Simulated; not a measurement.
# BiNaSe2, a composed functional: a self-consistent calculation at fixed positions

Program: an electronic-structure code (development build), plane waves with its own PAW datasets. The cell is a known structure type with other elements put in, at an estimated volume. It was generated, and needn't be a real material.

## Input

Lengths are in Å, energies in eV and positions fractional. Keys for the starting density, mixing and convergence are left out.

```yaml
crystal:
  lattice:
    - [4.070507, 0.0, 0.0]
    - [-2.035253, 3.525166, 0.0]
    - [-2.035253, 1.175052, 7.327278]
  atoms:
    - { symbol: Bi, position: [0.5, 0.5, 0.5] }
    - { symbol: Na, position: [0.0, 0.0, 0.0] }
    - { symbol: Se, position: [0.23852, 0.76148, 0.71556] }
    - { symbol: Se, position: [0.76148, 0.23852, 0.28444] }
kpoints:
  mp_grid: { grid: [3, 3, 2], shift: [0, 0, 0] }
magnetization:
  spin_polarized: false
scf:
  occupations: { method: fermi_dirac }
hamiltonian:
  pseudopotentials: { kind: paw }
  xc:
    exchange: pbe
    correlation: pbe
    exx: { coeff: 0.181, omega: 0.104 }
basis:
  ecutwfc: 420
```

## Result

The hybrid ran on the mesh above. Its free energy and density were then corrected to a 5×5×3 mesh, by adding the change that a PBE run showed between the two meshes.

- Free energy: -24828.8295 eV per cell, -6207.2074 eV per atom (its zero depends on the PAW datasets)
- Valence electrons: 56
- k-points at the start of the run: 8
- Spin: not polarised

Electrons near each atom are the smooth valence density's integral over a sphere (radii in Å: Bi 1.40, Na 1.40, Se 1.40). The spheres may overlap, only waves up to 11 Å⁻¹ are summed, and the values aren't ionic charges.

| Atom | Electrons |
|---|---|
| Bi 1 | 12.69 |
| Na 2 | 8.20 |
| Se 3 | 15.06 |
| Se 4 | 15.06 |

Long-wave Fourier components of the smooth valence density, as the integral over the cell of the density times exp(-iG·r), in electrons:

| h k l | d, Å | Re | Im |
|---|---|---|---|
| 0 0 1 | 7.327 | -11.2 | 0.00 |
| 0 0 2 | 3.664 | -5.77 | 0.00 |
| 0 1 0 | 3.481 | -0.28 | 0.00 |
| 1 0 0 | 3.481 | -0.28 | 0.00 |
| 1 -1 -1 | 3.481 | -0.28 | 0.00 |
| 1 0 -1 | 3.357 | -7.49 | 0.00 |
| 1 -1 0 | 3.357 | -7.49 | 0.00 |
| 0 1 1 | 3.357 | -7.49 | 0.00 |
| 1 0 1 | 2.967 | 35.2 | 0.00 |
| 1 -1 -2 | 2.967 | 35.2 | 0.00 |
| 0 1 -1 | 2.967 | 35.2 | 0.00 |
| 0 1 2 | 2.750 | 6.52 | 0.00 |
| 1 0 -2 | 2.750 | 6.52 | 0.00 |
| 1 -1 1 | 2.750 | 6.51 | 0.00 |

This state isn't known to be the ground state.
